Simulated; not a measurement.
# Se4As4Ni4, PBE +U: a self-consistent calculation at fixed positions

Program: an electronic-structure code (development build), plane waves with its own PAW datasets. The cell is a known structure type with other elements put in, then strained and with its atoms displaced. It was generated, and needn't be a real material.

## Input

Lengths are in Å, energies in eV and positions fractional. Keys for the starting density, mixing and convergence are left out.

```yaml
crystal:
  lattice:
    - [5.790756, -0.027995, 0.024525]
    - [-0.027995, 5.817505, 0.055313]
    - [0.024525, 0.055313, 5.811878]
  atoms:
    - { symbol: Se, position: [0.629495, 0.642755, 0.64311] }
    - { symbol: Se, position: [0.853835, 0.351737, 0.141723] }
    - { symbol: Se, position: [0.131995, 0.851132, 0.340353] }
    - { symbol: Se, position: [0.354608, 0.140908, 0.844316] }
    - { symbol: As, position: [0.423624, 0.427426, 0.42784] }
    - { symbol: As, position: [0.079408, 0.582305, 0.894371] }
    - { symbol: As, position: [0.907506, 0.080556, 0.589255] }
    - { symbol: As, position: [0.587076, 0.9129, 0.093466] }
    - { symbol: Ni, position: [0.005339, 0.992547, 0.994439] }
    - { symbol: Ni, position: [0.507276, 0.984493, 0.49248] }
    - { symbol: Ni, position: [0.491123, 0.501845, 0.995042] }
    - { symbol: Ni, position: [0.000182, 0.508183, 0.51656] }
kpoints:
  mp_grid: { grid: [3, 3, 3], shift: [0.5, 0.5, 0.5] }
magnetization:
  spin_polarized: false
scf:
  occupations: { method: methfessel_paxton, width: 0.0461 }
  lower_state_search: "off"
hamiltonian:
  pseudopotentials: { kind: paw }
  xc: pbe
  hubbard:
    projectors: all-electron-ortho-atomic
    sites: [{ species: Ni, l: d, u_eff: 6.68 }]
basis:
  ecutwfc: 420
```

## Result

- Free energy: -64648.5178 eV per cell, -5387.3765 eV per atom (its zero depends on the PAW datasets)
- Energy extrapolated to zero smearing: -64648.5183 eV per cell
- Valence electrons: 196
- k-points at the start of the run: 14
- Spin: not polarised

Electrons near each atom are the smooth valence density's integral over a sphere (radii in Å: Se 1.40, As 1.40, Ni 1.38). The spheres may overlap, only waves up to 11 Å⁻¹ are summed, and the values aren't ionic charges.

| Atom | Electrons |
|---|---|
| Se 1 | 15.45 |
| Se 2 | 15.16 |
| Se 3 | 15.22 |
| Se 4 | 15.18 |
| As 5 | 14.24 |
| As 6 | 14.14 |
| As 7 | 14.05 |
| As 8 | 14.05 |
| Ni 9 | 18.04 |
| Ni 10 | 18.01 |
| Ni 11 | 17.94 |
| Ni 12 | 18.00 |

Eigenvalues of the Hubbard occupation matrices (for one spin):

- Ni 9 3d: 0.79 0.82 0.96 0.97 0.97
- Ni 10 3d: 0.80 0.83 0.96 0.96 0.97
- Ni 11 3d: 0.80 0.81 0.97 0.97 0.97
- Ni 12 3d: 0.80 0.82 0.96 0.96 0.97

Long-wave Fourier components of the smooth valence density, as its integral over the cell times exp(-iG·r), in electrons:

| h k l | d, Å | Re | Im |
|---|---|---|---|
| 0 1 0 | 5.816 | -0.50 | 4.75 |
| 0 0 1 | 5.811 | -1.17 | 3.96 |
| 1 0 0 | 5.790 | -0.54 | 0.83 |
| 0 1 1 | 4.151 | 3.27 | -9.83 |
| 1 -1 0 | 4.124 | 0.54 | -1.40 |
| 1 0 1 | 4.119 | 4.43 | -4.30 |
| 1 0 -1 | 4.084 | 0.03 | 0.37 |
| 1 1 0 | 4.084 | 2.43 | -2.49 |
| 0 1 -1 | 4.072 | 0.05 | -1.71 |
| 1 -1 -1 | 3.375 | 19.4 | -19.0 |
| 1 1 1 | 3.372 | 19.0 | -18.7 |
| 1 -1 1 | 3.351 | 19.0 | 13.5 |
| 1 1 -1 | 3.311 | 20.5 | 16.2 |
| 0 2 0 | 2.908 | 63.6 | 1.46 |

This state isn't known to be the ground state.
